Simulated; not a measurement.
# Cu4NiPb, a composed functional: a self-consistent calculation at fixed positions

Program: an electronic-structure code (development build), plane waves with its own PAW datasets. The cell is a known structure type with other elements put in, then strained and with its atoms displaced. It was generated, and needn't be a real material.

## Input

Lengths are in Å, energies in eV and positions fractional. Keys for the starting density, mixing and convergence are left out.

```yaml
crystal:
  lattice:
    - [-0.027472, 3.502868, 3.519932]
    - [3.514083, -0.039092, 3.531552]
    - [3.49073, 3.491134, -0.015738]
  atoms:
    - { symbol: Cu, position: [0.56344, 0.693829, 0.662979] }
    - { symbol: Cu, position: [0.222482, 0.596791, 0.616798] }
    - { symbol: Cu, position: [0.614032, 0.662427, 0.11957] }
    - { symbol: Cu, position: [0.644638, 0.085589, 0.675335] }
    - { symbol: Ni, position: [0.074681, 0.032254, 0.932109] }
    - { symbol: Pb, position: [0.24705, 0.315667, 0.288511] }
kpoints:
  mp_grid: { grid: [5, 5, 5], shift: [0.5, 0.5, 0.5] }
magnetization:
  spin_polarized: false
scf:
  occupations: { method: methfessel_paxton, width: 0.0939 }
  lower_state_search: "off"
hamiltonian:
  pseudopotentials: { kind: paw }
  xc: { exchange: r2scan, correlation: pbesol }
basis:
  ecutwfc: 500
```

## Result

- Free energy: -44325.9382 eV per cell, -7387.6564 eV per atom (its zero depends on the PAW datasets)
- Energy extrapolated to zero smearing: -44325.9383 eV per cell
- Valence electrons: 108
- k-points at the start of the run: 63
- Spin: not polarised

Electrons near each atom are the smooth valence density's integral over a sphere (radii in Å: Cu 1.40, Ni 1.38, Pb 1.40). The spheres may overlap, only waves up to 11 Å⁻¹ are summed, and the values aren't ionic charges.

| Atom | Electrons |
|---|---|
| Cu 1 | 19.06 |
| Cu 2 | 18.96 |
| Cu 3 | 18.89 |
| Cu 4 | 18.86 |
| Ni 5 | 17.47 |
| Pb 6 | 12.18 |

Long-wave Fourier components of the smooth valence density, as its integral over the cell times exp(-iG·r), in electrons:

| h k l | d, Å | Re | Im |
|---|---|---|---|
| 0 1 0 | 4.096 | -2.38 | 18.3 |
| 1 0 0 | 4.077 | -20.7 | -2.82 |
| 0 0 1 | 4.059 | -4.38 | 25.3 |
| 1 1 1 | 4.035 | -6.55 | -13.5 |
| 1 1 0 | 3.534 | 4.75 | -7.17 |
| 1 0 1 | 3.516 | 8.50 | 0.47 |
| 0 1 1 | 3.516 | 5.41 | 12.0 |
| 1 -1 0 | 2.504 | 17.5 | 27.3 |
| 0 1 -1 | 2.502 | 18.2 | -12.8 |
| 1 0 -1 | 2.494 | 13.6 | 9.93 |
| 1 2 1 | 2.491 | 16.3 | -10.1 |
| 2 1 1 | 2.483 | 19.7 | -6.69 |
| 1 1 2 | 2.468 | 15.3 | -5.14 |
| 1 2 0 | 2.135 | 27.5 | 7.84 |

This state isn't known to be the ground state.
